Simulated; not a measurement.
# Te2Rh, r2SCAN: a self-consistent calculation at fixed positions

Program: an electronic-structure code (development build), plane waves with its own PAW datasets. The cell is a crystal's, with a point defect. It was generated, and needn't be a real material.

## Input

Lengths are in Å, energies in eV and positions fractional. Keys for the starting density, mixing and convergence are left out.

```yaml
crystal:
  lattice:
    - [3.888773, -0.033578, 0.009585]
    - [-1.973466, 3.261484, -0.017914]
    - [0.013228, -0.02091, 5.297958]
  atoms:
    - { symbol: Te, position: [0.025107, 0.019861, 0.019213] }
    - { symbol: Rh, position: [0.338934, 0.669461, 0.262726] }
    - { symbol: Te, position: [0.669102, 0.337182, 0.754538] }
kpoints:
  mp_grid: { grid: [5, 6, 4], shift: [0.5, 0.5, 0.0] }
magnetization:
  spin_polarized: false
scf:
  occupations: { method: fermi_dirac }
  lower_state_search: "off"
hamiltonian:
  pseudopotentials: { kind: paw }
  xc: r2scan
basis:
  ecutwfc: 500
```

## Result

- Free energy: -20401.5131 eV per cell, -6800.5044 eV per atom (its zero depends on the PAW datasets)
- Energy extrapolated to zero smearing: -20401.4773 eV per cell
- Valence electrons: 49
- k-points at the start of the run: 60
- Spin: not polarised

Electrons near each atom are the smooth valence density's integral over a sphere (radii in Å: Te 1.40, Rh 1.40). The spheres may overlap, only waves up to 11 Å⁻¹ are summed, and the values aren't ionic charges.

| Atom | Electrons |
|---|---|
| Te 1 | 14.57 |
| Rh 2 | 16.36 |
| Te 3 | 14.35 |

Long-wave Fourier components of the smooth valence density, as the integral over the cell of the density times exp(-iG·r), in electrons:

| h k l | d, Å | Re | Im |
|---|---|---|---|
| 0 0 1 | 5.298 | 12.2 | -3.01 |
| 1 -1 0 | 3.361 | -0.52 | 1.02 |
| 1 0 0 | 3.310 | -1.11 | -2.58 |
| 0 1 0 | 3.244 | -0.89 | 0.25 |
| 1 -1 1 | 2.849 | 25.8 | -1.66 |
| 1 -1 -1 | 2.828 | -7.62 | -0.65 |
| 1 0 1 | 2.807 | -7.59 | -0.52 |
| 1 0 -1 | 2.807 | 25.4 | -0.55 |
| 0 1 -1 | 2.776 | -7.30 | -1.20 |
| 0 1 1 | 2.757 | 24.7 | -2.61 |
| 0 0 2 | 2.649 | -9.71 | -0.15 |
| 1 -1 2 | 2.089 | 12.1 | -3.08 |
| 1 -1 -2 | 2.072 | 13.1 | 1.31 |
| 1 0 2 | 2.068 | 13.0 | -2.69 |

This state isn't known to be the ground state.
